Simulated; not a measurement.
# Ni2F12Ir, a composed functional: a self-consistent calculation at fixed positions

Program: an electronic-structure code (development build), plane waves with its own PAW datasets. The cell is a known structure type with other elements put in, at an estimated volume. It was generated, and needn't be a real material.

## Input

Lengths are in Å, energies in eV and positions fractional. Keys for the starting density, mixing and convergence are left out.

```yaml
crystal:
  lattice:
    - [4.7764, 0.0, 0.0]
    - [0.0, 4.7764, 0.0]
    - [0.0, 0.0, 8.020621]
  atoms:
    - { symbol: Ni, position: [0.0, 0.5, 0.278] }
    - { symbol: Ni, position: [0.5, 0.0, 0.722] }
    - { symbol: F, position: [0.262, 0.762, 0.278] }
    - { symbol: F, position: [0.762, 0.738, 0.722] }
    - { symbol: F, position: [0.738, 0.238, 0.278] }
    - { symbol: F, position: [0.238, 0.262, 0.722] }
    - { symbol: F, position: [0.0, 0.5, 0.057] }
    - { symbol: F, position: [0.5, 0.0, 0.943] }
    - { symbol: F, position: [0.0, 0.5, 0.499] }
    - { symbol: F, position: [0.5, 0.0, 0.501] }
    - { symbol: Ir, position: [0.0, 0.0, 0.0] }
    - { symbol: F, position: [0.262, 0.238, 0.278] }
    - { symbol: F, position: [0.238, 0.738, 0.722] }
    - { symbol: F, position: [0.738, 0.762, 0.278] }
    - { symbol: F, position: [0.762, 0.262, 0.722] }
kpoints:
  mp_grid: { grid: [4, 4, 3], shift: [0.0, 0.0, 0.0] }
magnetization:
  spin_polarized: false
scf:
  occupations: { method: fermi_dirac }
  lower_state_search: "off"
hamiltonian:
  pseudopotentials: { kind: paw }
  xc: { exchange: r2scan, correlation: pbe }
basis:
  ecutwfc: 500
```

## Result

- Free energy: -33332.1604 eV per cell, -2222.1440 eV per atom (its zero depends on the PAW datasets)
- Energy extrapolated to zero smearing: -33331.9126 eV per cell
- Valence electrons: 137
- k-points at the start of the run: 12
- Spin: not polarised

Electrons near each atom are the smooth valence density's integral over a sphere (radii in Å: Ni 1.38, F 0.96, Ir 1.40). The spheres may overlap, only waves up to 11 Å⁻¹ are summed, and the values aren't ionic charges.

| Atom | Electrons |
|---|---|
| Ni 1 | 19.98 |
| Ni 2 | 19.98 |
| F 3 | 6.65 |
| F 4 | 6.65 |
| F 5 | 6.65 |
| F 6 | 6.65 |
| F 7 | 6.70 |
| F 8 | 6.70 |
| F 9 | 6.61 |
| F 10 | 6.61 |
| Ir 11 | 14.87 |
| F 12 | 6.65 |
| F 13 | 6.65 |
| F 14 | 6.65 |
| F 15 | 6.65 |

Long-wave Fourier components of the smooth valence density, as its integral over the cell times exp(-iG·r), in electrons:

| h k l | d, Å | Re | Im |
|---|---|---|---|
| 0 0 1 | 8.021 | -1.15 | 0.00 |
| 0 1 0 | 4.776 | 13.1 | 0.00 |
| 1 0 0 | 4.776 | 13.1 | 0.00 |
| 0 1 1 | 4.104 | 12.1 | 30.0 |
| 0 1 -1 | 4.104 | 12.1 | -30.0 |
| 1 0 1 | 4.104 | 12.1 | -30.0 |
| 1 0 -1 | 4.104 | 12.1 | 30.0 |
| 0 0 2 | 4.010 | -40.0 | 0.00 |
| 1 1 0 | 3.377 | -39.9 | 0.00 |
| 1 -1 0 | 3.377 | -39.9 | 0.00 |
| 1 1 1 | 3.113 | 15.5 | 0.00 |
| 1 1 -1 | 3.113 | 15.5 | 0.00 |
| 1 -1 1 | 3.113 | 15.5 | 0.00 |
| 1 -1 -1 | 3.113 | 15.5 | 0.00 |

This state isn't known to be the ground state.
